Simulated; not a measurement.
# S2Rh3Sm, PBE: a self-consistent calculation at fixed positions

Program: an electronic-structure code (development build), plane waves with its own PAW datasets. The cell is a known structure type with other elements put in, then strained and with its atoms displaced. It was generated, and needn't be a real material.

## Input

Lengths are in Å, energies in eV and positions fractional. Keys for the starting density, mixing and convergence are left out.

```yaml
crystal:
  lattice:
    - [5.778189, -0.197412, -0.10296]
    - [-3.060059, 5.200172, 0.071924]
    - [-0.055739, 0.01278, 3.178965]
  atoms:
    - { symbol: S, position: [0.33497, 0.686096, 0.935721] }
    - { symbol: S, position: [0.65906, 0.337116, 0.983206] }
    - { symbol: Rh, position: [0.552504, 0.0375, 0.49177] }
    - { symbol: Rh, position: [0.501559, 0.498079, 0.522529] }
    - { symbol: Rh, position: [0.000704, 0.521051, 0.58297] }
    - { symbol: Sm, position: [0.997941, 0.997363, 0.98808] }
kpoints:
  mp_grid: { grid: [4, 4, 6], shift: [0.0, 0.0, 0.5] }
magnetization:
  spin_polarized: false
scf:
  occupations: { method: fermi_dirac }
  lower_state_search: "off"
hamiltonian:
  pseudopotentials: { kind: paw }
  xc: pbe
basis:
  ecutwfc: 420
```

## Result

- Free energy: -29254.0204 eV per cell, -4875.6701 eV per atom (its zero depends on the PAW datasets)
- Energy extrapolated to zero smearing: -29253.5760 eV per cell
- Valence electrons: 79
- k-points at the start of the run: 48
- Spin: not polarised

Electrons near each atom are the smooth valence density's integral over a sphere (radii in Å: S 1.32, Rh 1.40, Sm 1.40). The spheres may overlap, only waves up to 11 Å⁻¹ are summed, and the values aren't ionic charges.

| Atom | Electrons |
|---|---|
| S 1 | 6.30 |
| S 2 | 6.34 |
| Rh 3 | 16.78 |
| Rh 4 | 16.66 |
| Rh 5 | 17.08 |
| Sm 6 | 13.76 |

Long-wave Fourier components of the smooth valence density, as its integral over the cell times exp(-iG·r), in electrons:

| h k l | d, Å | Re | Im |
|---|---|---|---|
| 1 -1 0 | 5.169 | -6.24 | -1.24 |
| 0 1 0 | 5.093 | -6.14 | -1.11 |
| 1 0 0 | 4.878 | -5.65 | 4.73 |
| 0 0 1 | 3.177 | -17.6 | 8.87 |
| 1 -2 0 | 3.016 | 2.69 | 2.29 |
| 2 -1 0 | 2.883 | 1.76 | -4.58 |
| 1 1 0 | 2.843 | 4.20 | 6.97 |
| 1 -1 -1 | 2.750 | 14.0 | 3.08 |
| 0 1 1 | 2.703 | 13.0 | -5.23 |
| 1 0 -1 | 2.696 | 15.3 | -7.04 |
| 0 1 -1 | 2.688 | 15.7 | 8.03 |
| 1 -1 1 | 2.666 | 14.1 | -2.94 |
| 1 0 1 | 2.631 | 16.3 | 0.98 |
| 2 -2 0 | 2.585 | 33.1 | -0.21 |

This state isn't known to be the ground state.
